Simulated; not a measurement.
# Y2Zr, PBE: a self-consistent calculation at fixed positions

Program: an electronic-structure code (development build), plane waves with its own PAW datasets. The cell is a known structure type with other elements put in, at an estimated volume. It was generated, and needn't be a real material.

## Input

Lengths are in Å, energies in eV and positions fractional. Keys for the starting density, mixing and convergence are left out.

```yaml
crystal:
  lattice:
    - [-2.365748, 2.365748, 3.020982]
    - [2.365748, -2.365748, 3.020982]
    - [2.365748, 2.365748, -3.020982]
  atoms:
    - { symbol: "Y", position: [0.75, 0.25, 0.5] }
    - { symbol: "Y", position: [0.25, 0.75, 0.5] }
    - { symbol: Zr, position: [0.0, 0.0, 0.0] }
kpoints:
  mp_grid: { grid: [5, 5, 5], shift: [0.5, 0.5, 0.5] }
magnetization:
  spin_polarized: false
scf:
  occupations: { method: fermi_dirac }
  lower_state_search: "off"
hamiltonian:
  pseudopotentials: { kind: paw }
  xc: pbe
basis:
  ecutwfc: 420
```

## Result

- Free energy: -11876.5469 eV per cell, -3958.8490 eV per atom (its zero depends on the PAW datasets)
- Energy extrapolated to zero smearing: -11876.4612 eV per cell
- Valence electrons: 34
- k-points at the start of the run: 18
- Spin: not polarised

Electrons near each atom are the smooth valence density's integral over a sphere (radii in Å: Y 1.40, Zr 1.40). The spheres may overlap, only waves up to 11 Å⁻¹ are summed, and the values aren't ionic charges.

| Atom | Electrons |
|---|---|
| Y 1 | 9.39 |
| Y 2 | 9.39 |
| Zr 3 | 10.71 |

Long-wave Fourier components of the smooth valence density, as its integral over the cell times exp(-iG·r), in electrons:

| h k l | d, Å | Re | Im |
|---|---|---|---|
| 0 1 0 | 3.725 | 7.44 | 0.00 |
| 0 1 -1 | 3.725 | 7.44 | 0.00 |
| 1 0 0 | 3.725 | 7.44 | 0.00 |
| 1 0 -1 | 3.725 | 7.44 | 0.00 |
| 0 0 1 | 3.346 | -5.15 | 0.00 |
| 1 -1 0 | 3.346 | -5.15 | 0.00 |
| 1 1 -1 | 3.021 | -4.45 | 0.00 |
| 1 -1 1 | 2.366 | 12.0 | 0.00 |
| 1 -1 -1 | 2.366 | 12.0 | 0.00 |
| 0 2 -1 | 2.242 | 11.0 | 0.00 |
| 1 1 0 | 2.242 | 11.0 | 0.00 |
| 1 1 -2 | 2.242 | 11.0 | 0.00 |
| 2 0 -1 | 2.242 | 11.0 | 0.00 |
| 0 1 1 | 1.997 | 3.06 | 0.00 |

This state isn't known to be the ground state.
